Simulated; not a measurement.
# As4Cd4Ca2, PBEsol: a self-consistent calculation at fixed positions

Program: an electronic-structure code (development build), plane waves with its own PAW datasets. The cell is a slab in vacuum. It was generated, and needn't be a real material.

## Input

Lengths are in Å, energies in eV and positions fractional. Keys for the starting density, mixing and convergence are left out.

```yaml
crystal:
  lattice:
    - [8.33746, 0.0, 0.0]
    - [-1.130536, -4.197035, 0.0]
    - [0.0, 0.0, 15.003891]
  atoms:
    - { symbol: As, position: [0.21286, 0.742906, 0.022157] }
    - { symbol: As, position: [0.997155, 0.13582, 0.256718] }
    - { symbol: As, position: [0.716673, 0.426714, 0.063764] }
    - { symbol: As, position: [0.473888, 0.853016, 0.293758] }
    - { symbol: Cd, position: [0.504335, 0.893727, 0.106638] }
    - { symbol: Cd, position: [0.280626, 0.238779, 0.335055] }
    - { symbol: Cd, position: [0.192045, 0.728163, 0.192909] }
    - { symbol: Cd, position: [0.953115, 0.063558, 0.396892] }
    - { symbol: Ca, position: [0.96531, 0.098172, 0.04707] }
    - { symbol: Ca, position: [0.710378, 0.467143, 0.269016] }
kpoints:
  mp_grid: { grid: [3, 4, 1], shift: [0.5, 0.5, 0.0] }
magnetization:
  spin_polarized: false
scf:
  occupations: { method: methfessel_paxton, width: 0.0311 }
  lower_state_search: "off"
hamiltonian:
  pseudopotentials: { kind: paw }
  xc: pbesol
basis:
  ecutwfc: 420
```

## Result

- Free energy: -55575.1633 eV per cell, -5557.5163 eV per atom (its zero depends on the PAW datasets)
- Energy extrapolated to zero smearing: -55575.1634 eV per cell
- Valence electrons: 160
- k-points at the start of the run: 6
- Spin: not polarised

Electrons near each atom are the smooth valence density's integral over a sphere (radii in Å: As 1.40, Cd 1.40, Ca 1.40). The spheres may overlap, only waves up to 11 Å⁻¹ are summed, and the values aren't ionic charges.

| Atom | Electrons |
|---|---|
| As 1 | 13.94 |
| As 2 | 14.44 |
| As 3 | 13.95 |
| As 4 | 14.07 |
| Cd 5 | 18.75 |
| Cd 6 | 18.79 |
| Cd 7 | 18.82 |
| Cd 8 | 18.97 |
| Ca 9 | 8.43 |
| Ca 10 | 8.42 |

Long-wave Fourier components of the smooth valence density, as its integral over the cell times exp(-iG·r), in electrons:

| h k l | d, Å | Re | Im |
|---|---|---|---|
| 0 0 1 | 15.004 | 28.4 | -108 |
| 1 0 0 | 8.050 | 9.13 | -21.3 |
| 0 0 2 | 7.502 | -17.5 | -4.52 |
| 1 0 1 | 7.094 | -30.1 | -2.86 |
| 1 0 -1 | 7.094 | 5.28 | 2.50 |
| 1 0 2 | 5.488 | 10.7 | 30.7 |
| 1 0 -2 | 5.488 | -1.19 | -2.38 |
| 0 0 3 | 5.001 | 35.9 | -18.3 |
| 1 0 3 | 4.248 | 16.0 | -4.69 |
| 1 0 -3 | 4.248 | -11.0 | -6.73 |
| 0 1 0 | 4.197 | 28.8 | 5.36 |
| 1 -1 0 | 4.196 | -11.1 | 14.4 |
| 0 1 1 | 4.042 | -9.08 | 6.12 |
| 0 1 -1 | 4.042 | -10.5 | 47.8 |

This state isn't known to be the ground state.
